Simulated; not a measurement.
# PdRb2Br6, PBE: a self-consistent calculation at fixed positions

Program: an electronic-structure code (development build), plane waves with its own PAW datasets. The cell is strained, with displaced atoms. It was generated, and needn't be a real material.

## Input

Lengths are in Å, energies in eV and positions fractional. Keys for the starting density, mixing and convergence are left out.

```yaml
crystal:
  lattice:
    - [-0.08918, 5.057892, 4.875729]
    - [4.781217, -0.017136, 4.803685]
    - [4.867722, 5.072353, -0.103641]
  atoms:
    - { symbol: Pd, position: [0.983487, 0.020831, 0.975909] }
    - { symbol: Rb, position: [0.25359, 0.249697, 0.227869] }
    - { symbol: Rb, position: [0.772994, 0.741197, 0.740556] }
    - { symbol: Br, position: [0.734611, 0.228016, 0.261713] }
    - { symbol: Br, position: [0.237506, 0.738748, 0.269966] }
    - { symbol: Br, position: [0.276473, 0.742271, 0.722586] }
    - { symbol: Br, position: [0.745003, 0.268359, 0.736395] }
    - { symbol: Br, position: [0.275457, 0.270822, 0.723951] }
    - { symbol: Br, position: [0.772155, 0.729998, 0.245947] }
kpoints:
  mp_grid: { grid: [3, 3, 3], shift: [0.0, 0.0, 0.5] }
magnetization:
  spin_polarized: false
scf:
  occupations: { method: fermi_dirac }
  lower_state_search: "off"
hamiltonian:
  pseudopotentials: { kind: paw }
  xc: pbe
basis:
  ecutwfc: 420
```

## Result

- Free energy: -30214.0388 eV per cell, -3357.1154 eV per atom (its zero depends on the PAW datasets)
- Energy extrapolated to zero smearing: -30213.9922 eV per cell
- Valence electrons: 78
- k-points at the start of the run: 14
- Spin: not polarised

Electrons near each atom are the smooth valence density's integral over a sphere (radii in Å: Pd 1.40, Rb 1.40, Br 1.40). The spheres may overlap, only waves up to 11 Å⁻¹ are summed, and the values aren't ionic charges.

| Atom | Electrons |
|---|---|
| Pd 1 | 17.25 |
| Rb 2 | 7.47 |
| Rb 3 | 7.48 |
| Br 4 | 6.10 |
| Br 5 | 6.01 |
| Br 6 | 6.03 |
| Br 7 | 6.11 |
| Br 8 | 6.02 |
| Br 9 | 6.07 |

Long-wave Fourier components of the smooth valence density, as its integral over the cell times exp(-iG·r), in electrons:

| h k l | d, Å | Re | Im |
|---|---|---|---|
| 0 0 1 | 5.787 | 12.9 | 2.28 |
| 1 0 0 | 5.766 | 15.2 | 1.57 |
| 0 1 0 | 5.649 | 13.2 | -1.92 |
| 1 1 1 | 5.623 | 14.4 | 1.96 |
| 1 0 1 | 5.074 | 11.8 | 2.86 |
| 1 1 0 | 4.889 | 12.0 | 2.71 |
| 0 1 1 | 4.867 | 12.2 | -2.26 |
| 0 1 -1 | 3.532 | 14.9 | -3.30 |
| 1 -1 0 | 3.513 | 14.8 | 1.22 |
| 1 0 -1 | 3.513 | 15.5 | 0.49 |
| 1 1 2 | 3.511 | 14.8 | 4.11 |
| 2 1 1 | 3.509 | 14.9 | 4.06 |
| 1 2 1 | 3.389 | 15.3 | -0.44 |
| 1 0 2 | 3.053 | 9.32 | 4.43 |

This state isn't known to be the ground state.
